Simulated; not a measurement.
# Sm2Au2, r2SCANh: a self-consistent calculation at fixed positions

Program: an electronic-structure code (development build), plane waves with its own PAW datasets. The cell is a known structure type with other elements put in, at an estimated volume. It was generated, and needn't be a real material.

## Input

Lengths are in Å, energies in eV and positions fractional. Keys for the starting density, mixing and convergence are left out.

```yaml
crystal:
  lattice:
    - [2.135461, 3.698722, 0.0]
    - [-2.135461, 3.698722, 0.0]
    - [0.0, 0.0, 5.587444]
  atoms:
    - { symbol: Sm, position: [0.3333, 0.3334, 0.25] }
    - { symbol: Sm, position: [0.6666, 0.6667, 0.75] }
    - { symbol: Au, position: [0.0, 0.0, 0.0] }
    - { symbol: Au, position: [0.0, 0.0, 0.5] }
kpoints:
  mp_grid: { grid: [3, 3, 2], shift: [0, 0, 0] }
magnetization:
  spin_polarized: false
scf:
  occupations: { method: fermi_dirac, width: 0.1224 }
hamiltonian:
  pseudopotentials: { kind: paw }
  xc: r2scanh
basis:
  ecutwfc: 500
```

## Result

The hybrid ran on the mesh above. Its free energy and density were then corrected to a 5×5×3 mesh, by adding the change that an r2SCAN run showed between the two meshes.

- Free energy: -42829.1773 eV per cell, -10707.2943 eV per atom (its zero depends on the PAW datasets)
- Valence electrons: 70
- Spin: not polarised

Electrons near each atom are the smooth valence density's integral over a sphere (radii in Å: Sm 1.40, Au 1.40). The spheres may overlap, only waves up to 11 Å⁻¹ are summed, and the values aren't ionic charges.

| Atom | Electrons |
|---|---|
| Sm 1 | 13.96 |
| Sm 2 | 13.96 |
| Au 3 | 18.23 |
| Au 4 | 18.24 |

Long-wave Fourier components of the smooth valence density, as its integral over the cell times exp(-iG·r), in electrons:

| h k l | d, Å | Re | Im |
|---|---|---|---|
| 0 1 0 | 3.699 | 17.1 | 0.00 |
| 1 0 0 | 3.699 | 17.1 | 0.00 |
| 1 1 0 | 3.699 | 17.1 | 0.00 |
| 0 1 1 | 3.084 | -15.5 | 0.00 |
| 0 1 -1 | 3.084 | 15.5 | 0.00 |
| 1 0 1 | 3.084 | -15.5 | 0.00 |
| 1 0 -1 | 3.084 | 15.5 | 0.00 |
| 1 1 1 | 3.084 | 15.5 | 0.00 |
| 1 1 -1 | 3.084 | -15.5 | 0.00 |
| 0 0 2 | 2.794 | 5.61 | 0.00 |
| 0 1 2 | 2.229 | 22.8 | 0.00 |
| 0 1 -2 | 2.229 | 22.8 | 0.00 |
| 1 0 2 | 2.229 | 22.8 | 0.00 |
| 1 0 -2 | 2.229 | 22.8 | 0.00 |

This state isn't known to be the ground state.
